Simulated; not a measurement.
# OTi, r2SCAN: a self-consistent calculation at fixed positions

Program: an electronic-structure code (development build), plane waves with its own PAW datasets. The system is an isolated atom, molecule or cluster in a periodic box.

## Input

Lengths are in Å, energies in eV and positions fractional. Keys for the starting density, mixing and convergence are left out.

```yaml
crystal:
  lattice:
    - [10.789784, 0.0, 0.0]
    - [0.0, 10.583047, 0.0]
    - [0.0, 0.0, 13.569012]
  atoms:
    - { symbol: O, position: [0.489749918, 0.496251133, 0.387234176], spin: 2.0 }
    - { symbol: Ti, position: [0.510250082, 0.503748867, 0.612765824], spin: -2.0 }
kpoints:
  mp_grid: { grid: [1, 1, 1], shift: [0.0, 0.0, 0.0] }
magnetization:
  spin_polarized: true
scf:
  occupations: { method: fermi_dirac }
hamiltonian:
  pseudopotentials: { kind: paw }
  xc: r2scan
basis:
  ecutwfc: 500
```

## Result

- Free energy: -3064.4713 eV per cell, -1532.2357 eV per atom (its zero depends on the PAW datasets)
- Energy extrapolated to zero smearing: -3064.4651 eV per cell
- Valence electrons: 18
- k-points at the start of the run: 1
- Spin: collinear
- Total spin moment of the cell: about -2.0 μB

Electrons near each atom are the smooth valence density's integral over a sphere (radii in Å: O 0.95, Ti 1.40). The spheres may overlap, only waves up to 11 Å⁻¹ are summed, and the values aren't ionic charges. The spin moments are the program's own, from other spheres that don't overlap.

| Atom | Electrons | Spin moment, μB |
|---|---|---|
| O 1 | 5.20 | 1.36 |
| Ti 2 | 10.42 | -2.40 |

Long-wave Fourier components of the smooth valence density, as its integral over the cell times exp(-iG·r), in electrons:

| h k l | d, Å | Re | Im |
|---|---|---|---|
| 0 0 1 | 13.569 | -13.3 | 3.20 |
| 1 0 0 | 10.790 | -17.2 | 0.31 |
| 0 1 0 | 10.583 | -17.3 | 0.11 |
| 1 0 1 | 8.445 | 12.1 | -3.24 |
| 1 0 -1 | 8.445 | 13.5 | 2.79 |
| 0 1 1 | 8.345 | 12.6 | -3.07 |
| 0 1 -1 | 8.345 | 13.1 | 2.90 |
| 1 1 0 | 7.555 | 16.5 | -0.39 |
| 1 -1 0 | 7.555 | 16.6 | -0.18 |
| 0 0 2 | 6.785 | 2.51 | -4.42 |
| 1 1 1 | 6.601 | -11.3 | 3.14 |
| 1 1 -1 | 6.601 | -13.2 | -2.55 |
| 1 -1 1 | 6.601 | -11.9 | 2.96 |
| 1 -1 -1 | 6.601 | -12.7 | -2.70 |

This state isn't known to be the ground state.
